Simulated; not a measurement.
# Si2SrPd2, PBE: a self-consistent calculation at fixed positions

Program: an electronic-structure code (development build), plane waves with its own PAW datasets. The cell is a slab in vacuum. It was generated, and needn't be a real material.

## Input

Lengths are in Å, energies in eV and positions fractional. Keys for the starting density, mixing and convergence are left out.

```yaml
crystal:
  lattice:
    - [4.035521, 0.0, 0.0]
    - [1.844801, 5.699457, 0.0]
    - [0.0, 0.0, 20.11838336]
  atoms:
    - { symbol: Si, position: [0.365542, 0.400804, 0.50864982] }
    - { symbol: Si, position: [0.546344, 0.984781, 0.55701975] }
    - { symbol: Sr, position: [0.954369, 0.01072, 0.42249916] }
    - { symbol: Pd, position: [0.133064, 0.748225, 0.57750084] }
    - { symbol: Pd, position: [0.704645, 0.584212, 0.48482281] }
kpoints:
  mp_grid: { grid: [5, 3, 1], shift: [0.5, 0.0, 0.0] }
magnetization:
  spin_polarized: false
scf:
  occupations: { method: methfessel_paxton, width: 0.2411 }
  lower_state_search: "off"
hamiltonian:
  pseudopotentials: { kind: paw }
  xc: pbe
efield:
  axis: 3
  dipole_correction: true
  amplitude: 0.093
basis:
  ecutwfc: 420
```

## Result

- Free energy: -18761.0733 eV per cell, -3752.2147 eV per atom (its zero depends on the PAW datasets)
- Energy extrapolated to zero smearing: -18761.0713 eV per cell
- Valence electrons: 54
- k-points at the start of the run: 8
- Spin: not polarised

Electrons near each atom are the smooth valence density's integral over a sphere (radii in Å: Si 1.40, Sr 1.40, Pd 1.40). The spheres may overlap, only waves up to 11 Å⁻¹ are summed, and the values aren't ionic charges.

| Atom | Electrons |
|---|---|
| Si 1 | 3.77 |
| Si 2 | 3.18 |
| Sr 3 | 7.98 |
| Pd 4 | 17.29 |
| Pd 5 | 17.49 |

Long-wave Fourier components of the smooth valence density, as its integral over the cell times exp(-iG·r), in electrons:

| h k l | d, Å | Re | Im |
|---|---|---|---|
| 0 0 1 | 20.118 | -49.6 | 3.70 |
| 0 0 2 | 10.059 | 38.1 | -6.24 |
| 0 0 3 | 6.706 | -23.1 | 6.67 |
| 0 1 0 | 5.699 | -5.91 | 21.9 |
| 0 1 1 | 5.484 | 0.08 | -21.1 |
| 0 1 -1 | 5.484 | 13.5 | -18.6 |
| 0 0 4 | 5.030 | 8.92 | -4.73 |
| 0 1 2 | 4.959 | 2.29 | 16.3 |
| 0 1 -2 | 4.959 | -20.5 | 12.7 |
| 0 1 3 | 4.343 | -0.86 | -8.74 |
| 0 1 -3 | 4.343 | 24.5 | -6.08 |
| 0 0 5 | 4.024 | 1.36 | 0.95 |
| 1 0 0 | 3.839 | 7.93 | 3.90 |
| 1 0 1 | 3.771 | 0.20 | -3.29 |

This state isn't known to be the ground state.
